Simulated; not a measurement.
# Na2Fe2F6, r2SCAN: a self-consistent calculation at fixed positions

Program: an electronic-structure code (development build), plane waves with its own PAW datasets. The cell is strained, with displaced atoms. It was generated, and needn't be a real material.

## Input

Lengths are in Å, energies in eV and positions fractional. Keys for the starting density, mixing and convergence are left out.

```yaml
crystal:
  lattice:
    - [3.119561, -0.043583, -0.009448]
    - [1.63068, -5.10993, -0.061722]
    - [0.022458, -0.083288, -7.269128]
  atoms:
    - { symbol: Na, position: [0.682967, 0.555934, 0.747111] }
    - { symbol: Na, position: [0.126486, 0.518551, 0.240335] }
    - { symbol: Fe, position: [0.969046, 0.979603, 0.996865], spin: -4.0 }
    - { symbol: Fe, position: [0.989054, 0.022423, 0.520201], spin: 4.0 }
    - { symbol: F, position: [0.064466, 0.838722, 0.757154] }
    - { symbol: F, position: [0.93334, 0.111626, 0.24634] }
    - { symbol: F, position: [0.5897, 0.711341, 0.031554] }
    - { symbol: F, position: [0.322305, 0.257418, 0.582052] }
    - { symbol: F, position: [0.364626, 0.212153, 0.936762] }
    - { symbol: F, position: [0.689671, 0.724106, 0.396267] }
kpoints:
  mp_grid: { grid: [6, 4, 3], shift: [0.0, 0.0, 0.0] }
magnetization:
  spin_polarized: true
scf:
  occupations: { method: fermi_dirac }
hamiltonian:
  pseudopotentials: { kind: paw }
  xc: r2scan
basis:
  ecutwfc: 500
```

## Result

- Free energy: -16814.7686 eV per cell, -1681.4769 eV per atom (its zero depends on the PAW datasets)
- Energy extrapolated to zero smearing: -16814.7540 eV per cell
- Valence electrons: 92
- k-points at the start of the run: 38
- Spin: collinear
- Total spin moment of the cell: about -0.1 μB

Electrons near each atom are the smooth valence density's integral over a sphere (radii in Å: Na 1.40, Fe 1.40, F 0.96). The spheres may overlap, only waves up to 11 Å⁻¹ are summed, and the values aren't ionic charges. The spin moments are the program's own, from other spheres that don't overlap.

| Atom | Electrons | Spin moment, μB |
|---|---|---|
| Na 1 | 8.52 | 0.00 |
| Na 2 | 8.72 | 0.00 |
| Fe 3 | 15.88 | -3.35 |
| Fe 4 | 15.46 | 3.31 |
| F 5 | 6.84 | 0.00 |
| F 6 | 6.77 | -0.01 |
| F 7 | 6.78 | -0.07 |
| F 8 | 6.76 | 0.08 |
| F 9 | 6.78 | -0.09 |
| F 10 | 6.75 | 0.04 |

Long-wave Fourier components of the smooth valence density, as its integral over the cell times exp(-iG·r), in electrons:

| h k l | d, Å | Re | Im |
|---|---|---|---|
| 0 0 1 | 7.268 | 2.55 | 2.61 |
| 0 1 0 | 5.086 | 19.2 | 4.72 |
| 0 1 1 | 4.212 | 0.67 | 6.61 |
| 0 1 -1 | 4.123 | 1.37 | 2.30 |
| 0 0 2 | 3.634 | 12.6 | -0.81 |
| 1 1 0 | 3.005 | 11.9 | 0.10 |
| 0 1 2 | 2.989 | 22.1 | -4.93 |
| 1 0 0 | 2.959 | 21.5 | 3.34 |
| 0 1 -2 | 2.926 | 31.6 | -3.95 |
| 1 1 1 | 2.789 | 3.53 | 6.30 |
| 1 1 -1 | 2.765 | -0.90 | -2.19 |
| 1 0 -1 | 2.741 | -4.40 | 6.20 |
| 1 0 1 | 2.739 | -2.48 | -5.72 |
| 0 2 0 | 2.543 | 10.5 | -11.9 |

This state isn't known to be the ground state.
